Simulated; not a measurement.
# Pd3Cm, PBE: a self-consistent calculation at fixed positions

Program: an electronic-structure code (development build), plane waves with its own PAW datasets. The cell matches entry 1524326 of the Crystallography Open Database, at 0.992 times its volume per atom.

## Input

Lengths are in Å, energies in eV and positions fractional. Keys for the starting density, mixing and convergence are left out.

```yaml
crystal:
  lattice:
    - [4.135319, 0.0, 0.0]
    - [0.0, 4.135319, 0.0]
    - [0.0, 0.0, 4.135319]
  atoms:
    - { symbol: Pd, position: [0.0, 0.5, 0.5] }
    - { symbol: Pd, position: [0.5, 0.0, 0.5] }
    - { symbol: Pd, position: [0.5, 0.5, 0.0] }
    - { symbol: Cm, position: [0.0, 0.0, 0.0] }
kpoints:
  mp_grid: { grid: [4, 4, 4], shift: [0.0, 0.0, 0.0] }
magnetization:
  spin_polarized: false
scf:
  occupations: { method: fermi_dirac }
  lower_state_search: "off"
hamiltonian:
  pseudopotentials: { kind: paw }
  xc: pbe
basis:
  ecutwfc: 420
```

## Result

- Free energy: -37111.1815 eV per cell, -9277.7954 eV per atom (its zero depends on the PAW datasets)
- Energy extrapolated to zero smearing: -37110.7917 eV per cell
- Valence electrons: 72
- k-points at the start of the run: 10
- Spin: not polarised

Electrons near each atom are the smooth valence density's integral over a sphere (radii in Å: Pd 1.40, Cm 1.40). The spheres may overlap, only waves up to 11 Å⁻¹ are summed, and the values aren't ionic charges.

| Atom | Electrons |
|---|---|
| Pd 1 | 17.30 |
| Pd 2 | 17.30 |
| Pd 3 | 17.30 |
| Cm 4 | 15.60 |

Long-wave Fourier components of the smooth valence density, as its integral over the cell times exp(-iG·r), in electrons:

| h k l | d, Å | Re | Im |
|---|---|---|---|
| 0 0 1 | 4.135 | -1.67 | 0.00 |
| 0 1 0 | 4.135 | -1.67 | 0.00 |
| 1 0 0 | 4.135 | -1.67 | 0.00 |
| 0 1 1 | 2.924 | -2.07 | 0.00 |
| 0 1 -1 | 2.924 | -2.07 | 0.00 |
| 1 0 1 | 2.924 | -2.07 | 0.00 |
| 1 0 -1 | 2.924 | -2.07 | 0.00 |
| 1 1 0 | 2.924 | -2.07 | 0.00 |
| 1 -1 0 | 2.924 | -2.07 | 0.00 |
| 1 1 1 | 2.388 | 35.2 | 0.00 |
| 1 1 -1 | 2.388 | 35.2 | 0.00 |
| 1 -1 1 | 2.388 | 35.2 | 0.00 |
| 1 -1 -1 | 2.388 | 35.2 | 0.00 |
| 0 0 2 | 2.068 | 29.1 | 0.00 |

This state isn't known to be the ground state.
